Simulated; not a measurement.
# Ca6Sn2O2, a composed functional: a self-consistent calculation at fixed positions

Program: an electronic-structure code (development build), plane waves with its own PAW datasets. The cell is strained, with displaced atoms. It was generated, and needn't be a real material.

## Input

Lengths are in Å, energies in eV and positions fractional. Keys for the starting density, mixing and convergence are left out.

```yaml
crystal:
  lattice:
    - [9.70635, -0.226211, -0.031856]
    - [-0.113105, 4.841558, -0.075379]
    - [-0.015928, -0.075379, 4.639956]
  atoms:
    - { symbol: Ca, position: [0.976524, 0.564951, 0.55114] }
    - { symbol: Ca, position: [0.483355, 0.499247, 0.544238] }
    - { symbol: Ca, position: [0.23855, 0.968072, 0.509666] }
    - { symbol: Ca, position: [0.74427, 0.014969, 0.523959] }
    - { symbol: Ca, position: [0.267001, 0.4845, 0.963507] }
    - { symbol: Ca, position: [0.767562, 0.556265, 0.034626] }
    - { symbol: Sn, position: [0.008831, 0.992926, 0.990626] }
    - { symbol: Sn, position: [0.468227, 0.987618, 0.011769] }
    - { symbol: O, position: [0.258779, 0.515531, 0.479987] }
    - { symbol: O, position: [0.740309, 0.581146, 0.492426] }
kpoints:
  mp_grid: { grid: [2, 4, 4], shift: [0.0, 0.0, 0.0] }
magnetization:
  spin_polarized: false
scf:
  occupations: { method: fermi_dirac }
  lower_state_search: "off"
hamiltonian:
  pseudopotentials: { kind: paw }
  xc: { exchange: r2scan, correlation: pbe }
basis:
  ecutwfc: 500
```

## Result

- Free energy: -24154.7049 eV per cell, -2415.4705 eV per atom (its zero depends on the PAW datasets)
- Energy extrapolated to zero smearing: -24154.7007 eV per cell
- Valence electrons: 100
- k-points at the start of the run: 20
- Spin: not polarised

Electrons near each atom are the smooth valence density's integral over a sphere (radii in Å: Ca 1.40, Sn 1.40, O 0.95). The spheres may overlap, only waves up to 11 Å⁻¹ are summed, and the values aren't ionic charges.

| Atom | Electrons |
|---|---|
| Ca 1 | 8.56 |
| Ca 2 | 8.57 |
| Ca 3 | 8.59 |
| Ca 4 | 8.59 |
| Ca 5 | 8.61 |
| Ca 6 | 8.61 |
| Sn 7 | 12.44 |
| Sn 8 | 12.42 |
| O 9 | 5.74 |
| O 10 | 5.77 |

Long-wave Fourier components of the smooth valence density, as its integral over the cell times exp(-iG·r), in electrons:

| h k l | d, Å | Re | Im |
|---|---|---|---|
| 1 0 0 | 9.698 | -0.17 | -3.02 |
| 2 0 0 | 4.849 | -4.44 | 8.58 |
| 0 1 0 | 4.836 | -1.89 | 10.3 |
| 0 0 1 | 4.638 | -3.18 | 4.93 |
| 1 -1 0 | 4.411 | 5.21 | -4.52 |
| 1 1 0 | 4.249 | -1.73 | 1.14 |
| 1 0 -1 | 4.197 | -1.10 | -4.20 |
| 1 0 1 | 4.171 | 2.55 | -1.47 |
| 2 -1 0 | 3.507 | 16.0 | -2.69 |
| 0 1 -1 | 3.402 | 14.9 | -1.67 |
| 2 0 -1 | 3.365 | 16.6 | 0.59 |
| 2 1 0 | 3.347 | 13.5 | -5.90 |
| 2 0 1 | 3.339 | 15.5 | 6.42 |
| 0 1 1 | 3.295 | 14.5 | -4.72 |

This state isn't known to be the ground state.
